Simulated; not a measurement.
# ZnO, PBE: a self-consistent calculation at fixed positions

Program: an electronic-structure code (development build), plane waves with its own PAW datasets. The cell is a known structure type with other elements put in, then strained and with its atoms displaced. It was generated, and needn't be a real material.

## Input

Lengths are in Å, energies in eV and positions fractional. Keys for the starting density, mixing and convergence are left out.

```yaml
crystal:
  lattice:
    - [-0.006474, 2.186221, 2.179619]
    - [2.154413, 0.028055, 2.14509]
    - [2.170793, 2.168072, 0.011676]
  atoms:
    - { symbol: Zn, position: [0.032094, 0.966091, 0.998313] }
    - { symbol: O, position: [0.539966, 0.486323, 0.479711] }
kpoints:
  mp_grid: { grid: [7, 7, 7], shift: [0.5, 0.0, 0.5] }
magnetization:
  spin_polarized: false
scf:
  occupations: { method: fermi_dirac, width: 0.0262 }
  lower_state_search: "off"
hamiltonian:
  pseudopotentials: { kind: paw }
  xc: pbe
basis:
  ecutwfc: 420
```

## Result

- Free energy: -3886.5335 eV per cell, -1943.2668 eV per atom (its zero depends on the PAW datasets)
- Energy extrapolated to zero smearing: -3886.5335 eV per cell
- Valence electrons: 18
- k-points at the start of the run: 172
- Spin: not polarised

Electrons near each atom are the smooth valence density's integral over a sphere (radii in Å: Zn 1.40, O 0.95). The spheres may overlap, only waves up to 11 Å⁻¹ are summed, and the values aren't ionic charges.

| Atom | Electrons |
|---|---|
| Zn 1 | 11.42 |
| O 2 | 5.71 |

Long-wave Fourier components of the smooth valence density, as its integral over the cell times exp(-iG·r), in electrons:

| h k l | d, Å | Re | Im |
|---|---|---|---|
| 1 0 0 | 2.519 | 3.65 | -0.55 |
| 1 1 1 | 2.509 | 3.68 | 0.32 |
| 0 0 1 | 2.491 | 3.70 | -0.42 |
| 0 1 0 | 2.466 | 3.51 | 1.26 |
| 0 1 1 | 2.166 | 9.96 | 2.23 |
| 1 0 1 | 2.163 | 10.0 | -1.72 |
| 1 1 0 | 2.156 | 10.1 | -0.46 |
| 2 1 1 | 1.544 | 6.81 | -1.45 |
| 1 0 -1 | 1.536 | 6.68 | -1.76 |
| 1 1 2 | 1.534 | 6.90 | 0.33 |
| 1 -1 0 | 1.527 | 6.34 | -2.63 |
| 1 2 1 | 1.520 | 6.69 | 1.25 |
| 0 1 -1 | 1.511 | 6.66 | 0.93 |
| 2 1 2 | 1.312 | 2.90 | -0.50 |

This state isn't known to be the ground state.
